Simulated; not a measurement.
# N, a composed functional: a self-consistent calculation at fixed positions

Program: an electronic-structure code (development build), plane waves with its own PAW datasets. The system is an isolated atom, molecule or cluster in a periodic box.

## Input

Lengths are in Å, energies in eV and positions fractional. Keys for the starting density, mixing and convergence are left out.

```yaml
crystal:
  lattice:
    - [10.426448, 0.0, 0.0]
    - [0.0, 11.495267, 0.0]
    - [0.0, 0.0, 11.283888]
  atoms:
    - { symbol: "N", position: [0.485104, 0.306054, 0.054332] }
kpoints:
  mp_grid: { grid: [1, 1, 1], shift: [0.0, 0.0, 0.0] }
magnetization:
  spin_polarized: false
scf:
  occupations: { method: fermi_dirac }
  lower_state_search: "off"
hamiltonian:
  pseudopotentials: { kind: paw }
  xc: { exchange: r2scan, correlation: pbe }
basis:
  ecutwfc: 500
```

## Result

- Free energy: -375.8481 eV per cell, -375.8481 eV per atom (its zero depends on the PAW datasets)
- Energy extrapolated to zero smearing: -375.6402 eV per cell
- Valence electrons: 5
- k-points at the start of the run: 1
- Spin: not polarised

Electrons near each atom are the smooth valence density's integral over a sphere (radii in Å: N 1.02). The spheres may overlap, only waves up to 11 Å⁻¹ are summed, and the values aren't ionic charges.

| Atom | Electrons |
|---|---|
| N 1 | 4.00 |

Long-wave Fourier components of the smooth valence density, as its integral over the cell times exp(-iG·r), in electrons:

| h k l | d, Å | Re | Im |
|---|---|---|---|
| 0 1 0 | 11.495 | -1.66 | -4.53 |
| 0 0 1 | 11.284 | 4.54 | -1.61 |
| 1 0 0 | 10.426 | -4.77 | -0.45 |
| 0 1 1 | 8.053 | -2.98 | -3.58 |
| 0 1 -1 | 8.053 | -0.05 | -4.66 |
| 1 1 0 | 7.723 | 1.18 | 4.47 |
| 1 -1 0 | 7.723 | 2.00 | -4.18 |
| 1 0 1 | 7.658 | -4.48 | 1.13 |
| 1 0 -1 | 7.658 | -4.19 | -1.95 |
| 1 1 1 | 6.373 | 2.52 | 3.69 |
| 1 1 -1 | 6.373 | -0.37 | 4.45 |
| 1 -1 1 | 6.373 | 0.47 | -4.44 |
| 1 -1 -1 | 6.373 | 3.17 | -3.15 |
| 0 2 0 | 5.748 | -3.32 | 2.82 |

This state isn't known to be the ground state.
